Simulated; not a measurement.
# Ag4S6Si2, a composed functional: a self-consistent calculation at fixed positions

Program: an electronic-structure code (development build), plane waves with its own PAW datasets. The cell is a known structure type with other elements put in, then strained and with its atoms displaced. It was generated, and needn't be a real material.

## Input

Lengths are in Å, energies in eV and positions fractional. Keys for the starting density, mixing and convergence are left out.

```yaml
crystal:
  lattice:
    - [3.328373, 5.567511, -0.018622]
    - [3.358487, -5.585171, 0.044432]
    - [3.111137, 0.029892, -6.523488]
  atoms:
    - { symbol: Ag, position: [0.492485, 0.954351, 0.857289] }
    - { symbol: Ag, position: [0.947597, 0.48953, 0.354847] }
    - { symbol: S, position: [0.805959, 0.044318, 0.551504] }
    - { symbol: S, position: [0.056084, 0.803585, 0.048861] }
    - { symbol: Ag, position: [0.13856, 0.278524, 0.909426] }
    - { symbol: Ag, position: [0.272837, 0.156017, 0.387921] }
    - { symbol: Si, position: [0.609673, 0.805361, 0.38924] }
    - { symbol: Si, position: [0.805252, 0.610532, 0.899551] }
    - { symbol: S, position: [0.728327, 0.216958, 0.031972] }
    - { symbol: S, position: [0.218913, 0.744741, 0.545547] }
    - { symbol: S, position: [0.505714, 0.425177, 0.591851] }
    - { symbol: S, position: [0.423481, 0.501231, 0.097522] }
kpoints:
  mp_grid: { grid: [4, 4, 3], shift: [0.5, 0.5, 0.5] }
magnetization:
  spin_polarized: false
scf:
  occupations: { method: fermi_dirac, width: 0.113 }
  lower_state_search: "off"
hamiltonian:
  pseudopotentials: { kind: paw }
  xc: { exchange: rpw86, correlation: lyp }
basis:
  ecutwfc: 420
```

## Result

- Free energy: -37336.7514 eV per cell, -3111.3959 eV per atom (its zero depends on the PAW datasets)
- Energy extrapolated to zero smearing: -37336.6141 eV per cell
- Valence electrons: 120
- k-points at the start of the run: 24
- Spin: not polarised

Electrons near each atom are the smooth valence density's integral over a sphere (radii in Å: Ag 1.40, S 1.32, Si 1.40). The spheres may overlap, only waves up to 11 Å⁻¹ are summed, and the values aren't ionic charges.

| Atom | Electrons |
|---|---|
| Ag 1 | 18.12 |
| Ag 2 | 18.06 |
| S 3 | 5.45 |
| S 4 | 5.49 |
| Ag 5 | 18.05 |
| Ag 6 | 18.10 |
| Si 7 | 3.27 |
| Si 8 | 3.37 |
| S 9 | 5.39 |
| S 10 | 5.31 |
| S 11 | 5.34 |
| S 12 | 5.44 |

Long-wave Fourier components of the smooth valence density, as the integral over the cell of the density times exp(-iG·r), in electrons:

| h k l | d, Å | Re | Im |
|---|---|---|---|
| 0 0 1 | 6.535 | 1.71 | -1.83 |
| 1 -1 0 | 5.576 | -8.34 | 0.78 |
| 0 1 0 | 5.337 | 2.48 | -21.1 |
| 1 0 0 | 5.294 | 3.74 | -19.5 |
| 1 0 1 | 5.187 | -5.46 | -16.5 |
| 0 1 1 | 5.183 | 2.86 | 15.2 |
| 1 -1 1 | 4.266 | -17.9 | 13.6 |
| 1 -1 -1 | 4.218 | 15.6 | 18.3 |
| 0 1 -1 | 3.540 | 9.23 | -16.2 |
| 1 0 -1 | 3.513 | -5.20 | 14.3 |
| 1 0 2 | 3.420 | 21.0 | 2.07 |
| 0 1 2 | 3.407 | 21.0 | 0.69 |
| 1 1 1 | 3.341 | -1.74 | 1.22 |
| 0 0 2 | 3.268 | 14.6 | 41.7 |

This state isn't known to be the ground state.
